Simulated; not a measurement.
# Cu2Ir4S8, PBE: a self-consistent calculation at fixed positions

Program: an electronic-structure code (development build), plane waves with its own PAW datasets. The cell is disordered. It was generated, and needn't be a real material.

## Input

Lengths are in Å, energies in eV and positions fractional. Keys for the starting density, mixing and convergence are left out.

```yaml
crystal:
  lattice:
    - [6.405043, -0.084379, 0.722624]
    - [0.020559, 5.790695, 0.403517]
    - [0.380891, -0.156229, 6.556725]
  atoms:
    - { symbol: Cu, position: [0.452045, 0.402266, 0.39598] }
    - { symbol: Cu, position: [0.055376, 0.930077, 0.906373] }
    - { symbol: Ir, position: [0.536409, 0.935981, 0.468119] }
    - { symbol: Ir, position: [0.638381, 0.953645, 0.859779] }
    - { symbol: Ir, position: [0.793312, 0.234488, 0.14238] }
    - { symbol: Ir, position: [0.316988, 0.776332, 0.175544] }
    - { symbol: S, position: [0.139391, 0.456608, 0.006477] }
    - { symbol: S, position: [0.838497, 0.213043, 0.542114] }
    - { symbol: S, position: [0.717963, 0.67496, 0.160202] }
    - { symbol: S, position: [0.254098, 0.640928, 0.673272] }
    - { symbol: S, position: [0.605485, 0.470566, 0.868482] }
    - { symbol: S, position: [0.897979, 0.605115, 0.613781] }
    - { symbol: S, position: [0.941345, 0.889053, 0.337814] }
    - { symbol: S, position: [0.344485, 0.22574, 0.761118] }
kpoints:
  mp_grid: { grid: [3, 3, 3], shift: [0.5, 0.0, 0.0] }
magnetization:
  spin_polarized: false
scf:
  occupations: { method: methfessel_paxton, width: 0.0464 }
  lower_state_search: "off"
hamiltonian:
  pseudopotentials: { kind: paw }
  xc: pbe
basis:
  ecutwfc: 420
```

## Result

- Free energy: -68197.2983 eV per cell, -4871.2356 eV per atom (its zero depends on the PAW datasets)
- Energy extrapolated to zero smearing: -68197.2984 eV per cell
- Valence electrons: 154
- k-points at the start of the run: 14
- Spin: not polarised

Electrons near each atom are the smooth valence density's integral over a sphere (radii in Å: Cu 1.40, Ir 1.40, S 1.32). The spheres may overlap, only waves up to 11 Å⁻¹ are summed, and the values aren't ionic charges.

| Atom | Electrons |
|---|---|
| Cu 1 | 18.34 |
| Cu 2 | 18.34 |
| Ir 3 | 15.76 |
| Ir 4 | 15.71 |
| Ir 5 | 15.75 |
| Ir 6 | 15.71 |
| S 7 | 5.26 |
| S 8 | 5.23 |
| S 9 | 5.33 |
| S 10 | 5.28 |
| S 11 | 5.20 |
| S 12 | 5.25 |
| S 13 | 5.36 |
| S 14 | 5.29 |

Long-wave Fourier components of the smooth valence density, as its integral over the cell times exp(-iG·r), in electrons:

| h k l | d, Å | Re | Im |
|---|---|---|---|
| 0 0 1 | 6.467 | 9.56 | -8.54 |
| 1 0 0 | 6.352 | -20.0 | 8.09 |
| 0 1 0 | 5.798 | 20.1 | 9.44 |
| 1 0 1 | 4.974 | 25.7 | 13.4 |
| 0 1 1 | 4.421 | 10.8 | 21.3 |
| 1 -1 0 | 4.303 | -8.27 | 7.83 |
| 1 1 0 | 4.262 | 24.7 | 14.2 |
| 0 1 -1 | 4.220 | 19.0 | -5.97 |
| 1 0 -1 | 4.190 | 26.7 | -10.2 |
| 1 1 1 | 3.830 | 10.1 | -28.2 |
| 1 -1 1 | 3.724 | 0.55 | 8.43 |
| 1 -1 -1 | 3.457 | -8.04 | -9.96 |
| 1 1 -1 | 3.338 | 22.6 | 9.54 |
| 0 0 2 | 3.234 | 7.38 | 20.3 |

This state isn't known to be the ground state.
